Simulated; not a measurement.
# Ba2Ti2O6, r2SCAN +U: a self-consistent calculation at fixed positions

Program: an electronic-structure code (development build), plane waves with its own PAW datasets. The cell matches entry 1507757 of the Crystallography Open Database, at 0.980 times its volume per atom.

## Input

Lengths are in Å, energies in eV and positions fractional. Keys for the starting density, mixing and convergence are left out.

```yaml
crystal:
  lattice:
    - [3.98076174, 3.98076174, 0.0]
    - [0.0, 3.98076174, 3.98076174]
    - [3.98076174, 0.0, 3.98076174]
  atoms:
    - { symbol: Ba, position: [0.25, 0.25, 0.25] }
    - { symbol: Ba, position: [0.75, 0.75, 0.75] }
    - { symbol: Ti, position: [0.0, 0.0, 0.0] }
    - { symbol: Ti, position: [0.5, 0.5, 0.5] }
    - { symbol: O, position: [0.25, 0.75, 0.25] }
    - { symbol: O, position: [0.75, 0.25, 0.75] }
    - { symbol: O, position: [0.25, 0.25, 0.75] }
    - { symbol: O, position: [0.75, 0.75, 0.25] }
    - { symbol: O, position: [0.25, 0.75, 0.75] }
    - { symbol: O, position: [0.75, 0.25, 0.25] }
kpoints:
  mp_grid: { grid: [4, 4, 4], shift: [0.0, 0.0, 0.0] }
magnetization:
  spin_polarized: true
scf:
  occupations: { method: tetrahedron }
hamiltonian:
  pseudopotentials: { kind: paw }
  xc: r2scan
  hubbard:
    projectors: all-electron-ortho-atomic
    sites: [{ species: Ti, l: d, u_eff: 1.21 }]
basis:
  ecutwfc: 500
```

## Result

- Free energy: -20365.4906 eV per cell, -2036.5491 eV per atom (its zero depends on the PAW datasets)
- Valence electrons: 80
- k-points at the start of the run: 8
- Spin: collinear, with every site's spin moment under 0.01 μB

Electrons near each atom are the smooth valence density's integral over a sphere (radii in Å: Ba 1.40, Ti 1.40, O 0.95). The spheres may overlap, only waves up to 11 Å⁻¹ are summed, and the values aren't ionic charges.

| Atom | Electrons |
|---|---|
| Ba 1 | 7.45 |
| Ba 2 | 7.45 |
| Ti 3 | 11.68 |
| Ti 4 | 11.68 |
| O 5 | 5.76 |
| O 6 | 5.76 |
| O 7 | 5.76 |
| O 8 | 5.76 |
| O 9 | 5.76 |
| O 10 | 5.76 |

Long-wave Fourier components of the smooth valence density, as its integral over the cell times exp(-iG·r), in electrons:

| h k l | d, Å | Re | Im |
|---|---|---|---|
| 1 1 0 | 3.981 | 17.0 | 0.00 |
| 0 1 1 | 3.981 | 17.0 | 0.00 |
| 1 0 1 | 3.981 | 17.0 | 0.00 |
| 0 1 -1 | 2.815 | 10.8 | 0.00 |
| 1 0 -1 | 2.815 | 10.8 | 0.00 |
| 1 2 1 | 2.815 | 10.8 | 0.00 |
| 1 -1 0 | 2.815 | 10.8 | 0.00 |
| 2 1 1 | 2.815 | 10.8 | 0.00 |
| 1 1 2 | 2.815 | 10.8 | 0.00 |
| 0 2 0 | 2.298 | -14.2 | 0.00 |
| 2 0 0 | 2.298 | -14.2 | 0.00 |
| 0 0 2 | 2.298 | -14.2 | 0.00 |
| 2 2 2 | 2.298 | -14.2 | 0.00 |
| 2 2 0 | 1.990 | 29.5 | 0.00 |

This state isn't known to be the ground state.
